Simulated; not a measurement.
# CuF4, r2SCAN: a self-consistent calculation at fixed positions

Program: an electronic-structure code (development build), plane waves with its own PAW datasets. The system is an isolated atom, molecule or cluster in a periodic box.

## Input

Lengths are in Å, energies in eV and positions fractional. Keys for the starting density, mixing and convergence are left out.

```yaml
crystal:
  lattice:
    - [10.356621, 0.0, 0.0]
    - [0.0, 10.011556, 0.0]
    - [0.0, 0.0, 9.02499]
  atoms:
    - { symbol: Cu, position: [0.504450737, 0.509923119, 0.492777167], spin: 1 }
    - { symbol: F, position: [0.404840371, 0.63199956, 0.591771626] }
    - { symbol: F, position: [0.355739295, 0.407519376, 0.491931597] }
    - { symbol: F, position: [0.598396474, 0.36800044, 0.408228374] }
    - { symbol: F, position: [0.644260705, 0.616832788, 0.504428979] }
kpoints:
  mp_grid: { grid: [1, 1, 1], shift: [0.0, 0.0, 0.0] }
magnetization:
  spin_polarized: true
scf:
  occupations: { method: fermi_dirac }
hamiltonian:
  pseudopotentials: { kind: paw }
  xc: r2scan
basis:
  ecutwfc: 500
```

## Result

- Free energy: -9862.8477 eV per cell, -1972.5695 eV per atom (its zero depends on the PAW datasets)
- Energy extrapolated to zero smearing: -9862.7506 eV per cell
- Valence electrons: 47
- k-points at the start of the run: 1
- Spin: collinear
- Total spin moment of the cell: about 1.0 μB

Electrons near each atom are the smooth valence density's integral over a sphere (radii in Å: Cu 1.40, F 0.96). The spheres may overlap, only waves up to 11 Å⁻¹ are summed, and the values aren't ionic charges. The spin moments are the program's own, from other spheres that don't overlap.

| Atom | Electrons | Spin moment, μB |
|---|---|---|
| Cu 1 | 19.24 | 0.12 |
| F 2 | 6.54 | 0.21 |
| F 3 | 6.53 | 0.25 |
| F 4 | 6.53 | 0.21 |
| F 5 | 6.57 | 0.15 |

Long-wave Fourier components of the smooth valence density, as its integral over the cell times exp(-iG·r), in electrons:

| h k l | d, Å | Re | Im |
|---|---|---|---|
| 1 0 0 | 10.357 | -37.9 | 0.64 |
| 0 1 0 | 10.012 | -38.2 | 1.95 |
| 0 0 1 | 9.025 | -43.2 | -0.96 |
| 1 1 0 | 7.198 | 30.7 | -1.73 |
| 1 -1 0 | 7.198 | 32.3 | 1.57 |
| 1 0 1 | 6.804 | 38.8 | 0.23 |
| 1 0 -1 | 6.804 | 31.1 | -1.44 |
| 0 1 1 | 6.703 | 29.8 | -0.97 |
| 0 1 -1 | 6.703 | 41.3 | -2.83 |
| 1 1 1 | 5.627 | -25.6 | 0.84 |
| 1 1 -1 | 5.627 | -29.7 | 2.48 |
| 1 -1 1 | 5.627 | -38.1 | -2.35 |
| 1 -1 -1 | 5.627 | -24.0 | -0.70 |
| 2 0 0 | 5.178 | 18.0 | -1.05 |

This state isn't known to be the ground state.
